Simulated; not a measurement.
# Re2Ag2O8, a composed functional: a self-consistent calculation at fixed positions

Program: an electronic-structure code (development build), plane waves with its own PAW datasets. The cell matches entry 2008824 of the Crystallography Open Database, at 1.028 times its volume per atom.

## Input

Lengths are in Å, energies in eV and positions fractional. Keys for the starting density, mixing and convergence are left out.

```yaml
crystal:
  lattice:
    - [-2.71062594, 2.71062594, 5.95021848]
    - [2.71062594, -2.71062594, 5.95021848]
    - [2.71062594, 2.71062594, -5.95021848]
  atoms:
    - { symbol: Re, position: [0.375, 0.125, 0.25] }
    - { symbol: Re, position: [0.625, 0.875, 0.75] }
    - { symbol: Ag, position: [0.125, 0.375, 0.75] }
    - { symbol: Ag, position: [0.875, 0.625, 0.25] }
    - { symbol: O, position: [0.42408, 0.27248, 0.6128] }
    - { symbol: O, position: [0.77248, 0.65968, 0.8484] }
    - { symbol: O, position: [0.15968, 0.81128, 0.8872] }
    - { symbol: O, position: [0.31128, 0.92408, 0.6516] }
    - { symbol: O, position: [0.57592, 0.72752, 0.3872] }
    - { symbol: O, position: [0.22752, 0.34032, 0.1516] }
    - { symbol: O, position: [0.84032, 0.18872, 0.1128] }
    - { symbol: O, position: [0.68872, 0.07592, 0.3484] }
kpoints:
  mp_grid: { grid: [4, 4, 5], shift: [0.0, 0.0, 0.5] }
magnetization:
  spin_polarized: false
scf:
  occupations: { method: methfessel_paxton, width: 0.2826 }
  lower_state_search: "off"
hamiltonian:
  pseudopotentials: { kind: paw }
  xc: { exchange: rpbe, correlation: lyp }
basis:
  ecutwfc: 420
```

## Result

- Free energy: -41484.0426 eV per cell, -3457.0035 eV per atom (its zero depends on the PAW datasets)
- Energy extrapolated to zero smearing: -41484.0426 eV per cell
- Valence electrons: 116
- k-points at the start of the run: 42
- Spin: not polarised

Electrons near each atom are the smooth valence density's integral over a sphere (radii in Å: Re 1.40, Ag 1.40, O 0.95). The spheres may overlap, only waves up to 11 Å⁻¹ are summed, and the values aren't ionic charges.

| Atom | Electrons |
|---|---|
| Re 1 | 15.44 |
| Re 2 | 15.44 |
| Ag 3 | 17.73 |
| Ag 4 | 17.73 |
| O 5 | 5.74 |
| O 6 | 5.74 |
| O 7 | 5.74 |
| O 8 | 5.74 |
| O 9 | 5.74 |
| O 10 | 5.74 |
| O 11 | 5.74 |
| O 12 | 5.74 |

Long-wave Fourier components of the smooth valence density, as its integral over the cell times exp(-iG·r), in electrons:

| h k l | d, Å | Re | Im |
|---|---|---|---|
| 0 1 0 | 4.934 | -0.32 | 0.00 |
| 0 1 -1 | 4.934 | -0.32 | 0.00 |
| 1 0 0 | 4.934 | 0.32 | 0.00 |
| 1 0 -1 | 4.934 | -0.32 | 0.00 |
| 0 2 -1 | 3.223 | 45.1 | 0.00 |
| 1 1 0 | 3.223 | -45.1 | 0.00 |
| 1 1 -2 | 3.223 | 45.1 | 0.00 |
| 2 0 -1 | 3.223 | -45.1 | 0.00 |
| 1 2 -2 | 3.201 | 0.56 | 0.00 |
| 1 2 -1 | 3.201 | -0.56 | 0.00 |
| 2 1 -1 | 3.201 | -0.56 | 0.00 |
| 2 1 -2 | 3.201 | -0.56 | 0.00 |
| 2 2 -2 | 2.975 | -23.5 | 0.00 |
| 1 -1 1 | 2.711 | -20.3 | 0.00 |

This state isn't known to be the ground state.
